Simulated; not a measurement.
# Gd3NIn, HSE06: a self-consistent calculation at fixed positions

Program: an electronic-structure code (development build), plane waves with its own PAW datasets. The cell matches entry 1533897 of the Crystallography Open Database, at 0.986 times its volume per atom.

## Input

Lengths are in Å, energies in eV and positions fractional. Keys for the starting density, mixing and convergence are left out.

```yaml
crystal:
  lattice:
    - [4.840278, 0.0, 0.0]
    - [0.0, 4.840278, 0.0]
    - [0.0, 0.0, 4.840278]
  atoms:
    - { symbol: Gd, position: [0.5, 0.5, 0.0], spin: 7.0 }
    - { symbol: Gd, position: [0.0, 0.5, 0.5], spin: 7.0 }
    - { symbol: Gd, position: [0.5, 0.0, 0.5], spin: 7.0 }
    - { symbol: "N", position: [0.5, 0.5, 0.5], spin: 0.0 }
    - { symbol: In, position: [0.0, 0.0, 0.0], spin: 0.0 }
kpoints:
  mp_grid: { grid: [2, 2, 2], shift: [0, 0, 0] }
magnetization:
  spin_polarized: true
scf:
  occupations: { method: fermi_dirac }
hamiltonian:
  pseudopotentials: { kind: paw }
  xc: hse06
basis:
  ecutwfc: 420
```

## Result

The hybrid ran on the mesh above. Its free energy and density were then corrected to a 4×4×4 mesh, by adding the change that a PBE run showed between the two meshes.

- Free energy: -33995.2862 eV per cell, -6799.0572 eV per atom (its zero depends on the PAW datasets)
- Valence electrons: 72
- k-points at the start of the run: 4
- Spin: collinear
- Total spin moment of the cell: about 21.5 μB

Electrons near each atom are the smooth valence density's integral over a sphere (radii in Å: Gd 1.40, N 1.02, In 1.40). The spheres may overlap, only waves up to 11 Å⁻¹ are summed, and the values aren't ionic charges. The spin moments are the program's own, from other spheres that don't overlap.

| Atom | Electrons | Spin moment, μB |
|---|---|---|
| Gd 1 | 15.77 | 6.97 |
| Gd 2 | 15.77 | 6.97 |
| Gd 3 | 15.77 | 6.97 |
| N 4 | 4.91 | -0.15 |
| In 5 | 11.56 | -0.09 |

Long-wave Fourier components of the smooth valence density, as its integral over the cell times exp(-iG·r), in electrons:

| h k l | d, Å | Re | Im |
|---|---|---|---|
| 0 0 1 | 4.840 | -8.08 | 0.00 |
| 0 1 0 | 4.840 | -8.08 | 0.00 |
| 1 0 0 | 4.840 | -8.08 | 0.00 |
| 0 1 1 | 3.423 | 0.82 | 0.00 |
| 0 1 -1 | 3.423 | 0.82 | 0.00 |
| 1 0 1 | 3.423 | 0.82 | 0.00 |
| 1 0 -1 | 3.423 | 0.82 | 0.00 |
| 1 1 0 | 3.423 | 0.82 | 0.00 |
| 1 -1 0 | 3.423 | 0.82 | 0.00 |
| 1 1 1 | 2.795 | 32.9 | 0.00 |
| 1 1 -1 | 2.795 | 32.9 | 0.00 |
| 1 -1 1 | 2.795 | 32.9 | 0.00 |
| 1 -1 -1 | 2.795 | 32.9 | 0.00 |
| 0 0 2 | 2.420 | 34.1 | 0.00 |

This state isn't known to be the ground state.
